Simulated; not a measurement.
# Cr2Ni2Br2, PBE: a self-consistent calculation at fixed positions

Program: an electronic-structure code (development build), plane waves with its own PAW datasets. The cell is a known structure type with other elements put in, then strained and with its atoms displaced. It was generated, and needn't be a real material.

## Input

Lengths are in Å, energies in eV and positions fractional. Keys for the starting density, mixing and convergence are left out.

```yaml
crystal:
  lattice:
    - [4.071912, -0.011456, -0.003701]
    - [-0.009585, 3.343613, 0.056257]
    - [-0.008009, 0.145517, 8.713098]
  atoms:
    - { symbol: Cr, position: [0.260511, 0.25671, 0.104117] }
    - { symbol: Cr, position: [0.747009, 0.748746, 0.891715] }
    - { symbol: Ni, position: [0.258012, 0.749417, 0.962137] }
    - { symbol: Ni, position: [0.75102, 0.249493, 0.0323] }
    - { symbol: Br, position: [0.239248, 0.75313, 0.321847] }
    - { symbol: Br, position: [0.74458, 0.252067, 0.681405] }
kpoints:
  mp_grid: { grid: [5, 5, 2], shift: [0.0, 0.0, 0.5] }
magnetization:
  spin_polarized: false
scf:
  occupations: { method: fermi_dirac, width: 0.0422 }
  lower_state_search: "off"
hamiltonian:
  pseudopotentials: { kind: paw }
  xc: pbe
basis:
  ecutwfc: 420
```

## Result

- Free energy: -23997.1083 eV per cell, -3999.5180 eV per atom (its zero depends on the PAW datasets)
- Energy extrapolated to zero smearing: -23997.0765 eV per cell
- Valence electrons: 78
- k-points at the start of the run: 25
- Spin: not polarised

Electrons near each atom are the smooth valence density's integral over a sphere (radii in Å: Cr 1.40, Ni 1.38, Br 1.40). The spheres may overlap, only waves up to 11 Å⁻¹ are summed, and the values aren't ionic charges.

| Atom | Electrons |
|---|---|
| Cr 1 | 14.34 |
| Cr 2 | 14.42 |
| Ni 3 | 18.62 |
| Ni 4 | 18.63 |
| Br 5 | 6.09 |
| Br 6 | 6.11 |

Long-wave Fourier components of the smooth valence density, as its integral over the cell times exp(-iG·r), in electrons:

| h k l | d, Å | Re | Im |
|---|---|---|---|
| 0 0 1 | 8.709 | 49.1 | 0.91 |
| 0 0 2 | 4.355 | 27.7 | 1.26 |
| 1 0 0 | 4.072 | -1.47 | 0.05 |
| 1 0 -1 | 3.691 | 12.1 | 0.30 |
| 1 0 1 | 3.686 | -14.8 | -0.20 |
| 0 1 0 | 3.342 | -0.49 | 0.02 |
| 0 1 1 | 3.156 | -12.7 | -0.22 |
| 0 1 -1 | 3.086 | 11.9 | -0.39 |
| 1 0 -2 | 2.977 | 1.61 | -0.43 |
| 1 0 2 | 2.972 | -3.20 | 0.14 |
| 0 0 3 | 2.903 | 18.9 | 0.65 |
| 0 1 2 | 2.695 | -31.4 | -0.46 |
| 0 1 -2 | 2.609 | 30.2 | -1.04 |
| 1 -1 0 | 2.591 | -12.3 | 0.42 |

This state isn't known to be the ground state.
